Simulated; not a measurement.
# Ag4O4Rb4Tl, r2SCAN: a self-consistent calculation at fixed positions

Program: an electronic-structure code (development build), plane waves with its own PAW datasets. The cell is a crystal's, with a point defect. It was generated, and needn't be a real material.

## Input

Lengths are in Å, energies in eV and positions fractional. Keys for the starting density, mixing and convergence are left out.

```yaml
crystal:
  lattice:
    - [-0.051451, 0.150715, 5.581896]
    - [5.089142, -5.077005, 2.612225]
    - [5.342533, 5.278945, -2.703194]
  atoms:
    - { symbol: Ag, position: [0.134404, 0.994568, 0.287044] }
    - { symbol: Ag, position: [0.145513, 0.711083, 0.999338] }
    - { symbol: Ag, position: [0.861313, 0.001282, 0.708601] }
    - { symbol: Ag, position: [0.857636, 0.282082, 0.005837] }
    - { symbol: O, position: [0.999527, 0.280556, 0.282942] }
    - { symbol: O, position: [0.294647, 0.713771, 0.281963] }
    - { symbol: O, position: [0.975053, 0.724738, 0.708516] }
    - { symbol: O, position: [0.716705, 0.295951, 0.722348] }
    - { symbol: Rb, position: [0.176081, 0.31873, 0.680456] }
    - { symbol: Rb, position: [0.482385, 0.315116, 0.307844] }
    - { symbol: Rb, position: [0.818988, 0.685612, 0.318253] }
    - { symbol: Rb, position: [0.516337, 0.683711, 0.702333] }
    - { symbol: Tl, position: [0.781087, 0.948312, 0.001918] }
kpoints:
  mp_grid: { grid: [4, 3, 3], shift: [0.0, 0.5, 0.0] }
magnetization:
  spin_polarized: false
scf:
  occupations: { method: fermi_dirac }
  lower_state_search: "off"
hamiltonian:
  pseudopotentials: { kind: paw }
  xc: r2scan
basis:
  ecutwfc: 500
```

## Result

- Free energy: -57256.8322 eV per cell, -4404.3717 eV per atom (its zero depends on the PAW datasets)
- Energy extrapolated to zero smearing: -57256.7669 eV per cell
- Valence electrons: 149
- k-points at the start of the run: 19
- Spin: not polarised

Electrons near each atom are the smooth valence density's integral over a sphere (radii in Å: Ag 1.40, O 0.95, Rb 1.40, Tl 1.40). The spheres may overlap, only waves up to 11 Å⁻¹ are summed, and the values aren't ionic charges.

| Atom | Electrons |
|---|---|
| Ag 1 | 18.30 |
| Ag 2 | 18.35 |
| Ag 3 | 18.26 |
| Ag 4 | 18.16 |
| O 5 | 5.60 |
| O 6 | 5.59 |
| O 7 | 5.60 |
| O 8 | 5.57 |
| Rb 9 | 7.48 |
| Rb 10 | 7.49 |
| Rb 11 | 7.50 |
| Rb 12 | 7.51 |
| Tl 13 | 11.70 |

Long-wave Fourier components of the smooth valence density, as its integral over the cell times exp(-iG·r), in electrons:

| h k l | d, Å | Re | Im |
|---|---|---|---|
| 0 0 1 | 7.544 | 21.9 | -0.73 |
| 0 1 0 | 7.253 | 20.8 | 4.12 |
| 0 1 -1 | 5.245 | 0.08 | 3.48 |
| 0 1 1 | 5.212 | -0.94 | 2.47 |
| 1 0 0 | 5.035 | 44.2 | 11.1 |
| 1 0 -1 | 4.957 | 41.7 | 9.75 |
| 1 1 0 | 4.877 | 39.7 | 9.73 |
| 1 1 -1 | 4.819 | 38.0 | 10.6 |
| 0 0 2 | 3.772 | -22.1 | -1.61 |
| 1 0 1 | 3.693 | -9.04 | 7.20 |
| 1 -1 0 | 3.655 | -1.48 | 8.12 |
| 0 2 0 | 3.627 | -22.8 | 5.66 |
| 1 1 1 | 3.624 | -6.42 | 6.23 |
| 1 -1 -1 | 3.619 | -6.67 | 6.98 |

This state isn't known to be the ground state.
